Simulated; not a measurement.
# Ge4Sm2Au4, r2SCAN +U: a self-consistent calculation at fixed positions

Program: an electronic-structure code (development build), plane waves with its own PAW datasets. The cell is a known structure type with other elements put in, at an estimated volume. It was generated, and needn't be a real material.

## Input

Lengths are in Å, energies in eV and positions fractional. Keys for the starting density, mixing and convergence are left out.

```yaml
crystal:
  lattice:
    - [2.21823195, 6.65469584, -5.11338466]
    - [4.4364639, 0.0, 0.0]
    - [-2.21823195, 2.21823195, 5.11338466]
  atoms:
    - { symbol: Ge, position: [0.3125, 0.375, 0.0625] }
    - { symbol: Ge, position: [0.8125, 0.375, 0.5625] }
    - { symbol: Ge, position: [0.1875, 0.625, 0.4375] }
    - { symbol: Ge, position: [0.6875, 0.625, 0.9375] }
    - { symbol: Sm, position: [0.0, 0.0, 0.0], spin: 5.0 }
    - { symbol: Sm, position: [0.5, 0.0, 0.5], spin: -5.0 }
    - { symbol: Au, position: [0.125, 0.25, 0.625] }
    - { symbol: Au, position: [0.625, 0.25, 0.125] }
    - { symbol: Au, position: [0.375, 0.75, 0.875] }
    - { symbol: Au, position: [0.875, 0.75, 0.375] }
kpoints:
  mp_grid: { grid: [3, 5, 4], shift: [0.0, 0.0, 0.5] }
magnetization:
  spin_polarized: true
scf:
  occupations: { method: gaussian, width: 0.0357 }
hamiltonian:
  pseudopotentials: { kind: paw }
  xc: r2scan
  hubbard:
    projectors: all-electron-ortho-atomic
    sites: [{ species: Sm, l: f, u_eff: 6.43 }]
basis:
  ecutwfc: 500
```

## Result

- Free energy: -86386.2196 eV per cell, -8638.6220 eV per atom (its zero depends on the PAW datasets)
- Energy extrapolated to zero smearing: -86386.2189 eV per cell
- Valence electrons: 164
- k-points at the start of the run: 30
- Spin: collinear
- Total spin moment of the cell: about 0.0 μB

Electrons near each atom are the smooth valence density's integral over a sphere (radii in Å: Ge 1.40, Sm 1.40, Au 1.40). The spheres may overlap, only waves up to 11 Å⁻¹ are summed, and the values aren't ionic charges. The spin moments are the program's own, from other spheres that don't overlap.

| Atom | Electrons | Spin moment, μB |
|---|---|---|
| Ge 1 | 13.16 | 0.00 |
| Ge 2 | 13.16 | 0.00 |
| Ge 3 | 13.16 | 0.00 |
| Ge 4 | 13.16 | 0.00 |
| Sm 5 | 13.80 | 5.95 |
| Sm 6 | 13.80 | -5.95 |
| Au 7 | 18.05 | 0.00 |
| Au 8 | 18.05 | 0.01 |
| Au 9 | 18.05 | 0.01 |
| Au 10 | 18.05 | 0.00 |

Long-wave Fourier components of the smooth valence density, as its integral over the cell times exp(-iG·r), in electrons:

| h k l | d, Å | Re | Im |
|---|---|---|---|
| 1 0 -1 | 5.113 | -38.5 | 0.00 |
| 0 1 0 | 4.070 | -9.36 | 0.00 |
| 1 1 -1 | 4.070 | -9.36 | 0.00 |
| 1 0 1 | 4.070 | -9.39 | 0.00 |
| 2 0 0 | 4.070 | -9.37 | 0.00 |
| 1 -1 1 | 3.137 | 9.23 | 0.00 |
| 2 1 0 | 3.137 | 9.24 | 0.00 |
| 1 -1 -1 | 2.703 | 41.5 | 0.00 |
| 2 1 -2 | 2.703 | 41.6 | 0.00 |
| 0 0 2 | 2.703 | 41.5 | 0.00 |
| 3 0 -1 | 2.703 | 41.5 | 0.00 |
| 0 1 -2 | 2.674 | 57.7 | 0.00 |
| 1 1 1 | 2.674 | 57.7 | 0.00 |
| 2 -1 0 | 2.674 | 57.7 | 0.00 |

This state isn't known to be the ground state. An open f shell has many self-consistent states, and a run often ends in a higher one.
